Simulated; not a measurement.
# ClSe, PBE: a self-consistent calculation at fixed positions

Program: an electronic-structure code (development build), plane waves with its own PAW datasets. The cell is a known structure type with other elements put in, at an estimated volume. It was generated, and needn't be a real material.

## Input

Lengths are in Å, energies in eV and positions fractional. Keys for the starting density, mixing and convergence are left out.

```yaml
crystal:
  lattice:
    - [0.0, 2.952011, 2.952011]
    - [2.952011, 0.0, 2.952011]
    - [2.952011, 2.952011, 0.0]
  atoms:
    - { symbol: Cl, position: [0.0, 0.0, 0.0] }
    - { symbol: Se, position: [0.25, 0.25, 0.25] }
kpoints:
  mp_grid: { grid: [5, 5, 5], shift: [0.0, 0.0, 0.0] }
magnetization:
  spin_polarized: false
scf:
  occupations: { method: fermi_dirac }
  lower_state_search: "off"
hamiltonian:
  pseudopotentials: { kind: paw }
  xc: pbe
basis:
  ecutwfc: 420
```

## Result

- Free energy: -6546.4885 eV per cell, -3273.2442 eV per atom (its zero depends on the PAW datasets)
- Energy extrapolated to zero smearing: -6546.4563 eV per cell
- Valence electrons: 23
- k-points at the start of the run: 10
- Spin: not polarised

Electrons near each atom are the smooth valence density's integral over a sphere (radii in Å: Cl 1.28, Se 1.40). The spheres may overlap, only waves up to 11 Å⁻¹ are summed, and the values aren't ionic charges.

| Atom | Electrons |
|---|---|
| Cl 1 | 6.15 |
| Se 2 | 14.75 |

Long-wave Fourier components of the smooth valence density, as the integral over the cell of the density times exp(-iG·r), in electrons:

| h k l | d, Å | Re | Im |
|---|---|---|---|
| 0 0 1 | 3.409 | 4.00 | -11.6 |
| 0 1 0 | 3.409 | 4.00 | -11.6 |
| 1 0 0 | 3.409 | 4.00 | -11.6 |
| 1 1 1 | 3.409 | 4.00 | 11.6 |
| 0 1 1 | 2.952 | -7.36 | 0.00 |
| 1 0 1 | 2.952 | -7.36 | 0.00 |
| 1 1 0 | 2.952 | -7.36 | 0.00 |
| 0 1 -1 | 2.087 | 9.71 | 0.00 |
| 1 0 -1 | 2.087 | 9.71 | 0.00 |
| 1 1 2 | 2.087 | 9.71 | 0.00 |
| 1 2 1 | 2.087 | 9.71 | 0.00 |
| 1 -1 0 | 2.087 | 9.71 | 0.00 |
| 2 1 1 | 2.087 | 9.71 | 0.00 |
| 0 1 2 | 1.780 | 0.86 | 6.91 |

This state isn't known to be the ground state.
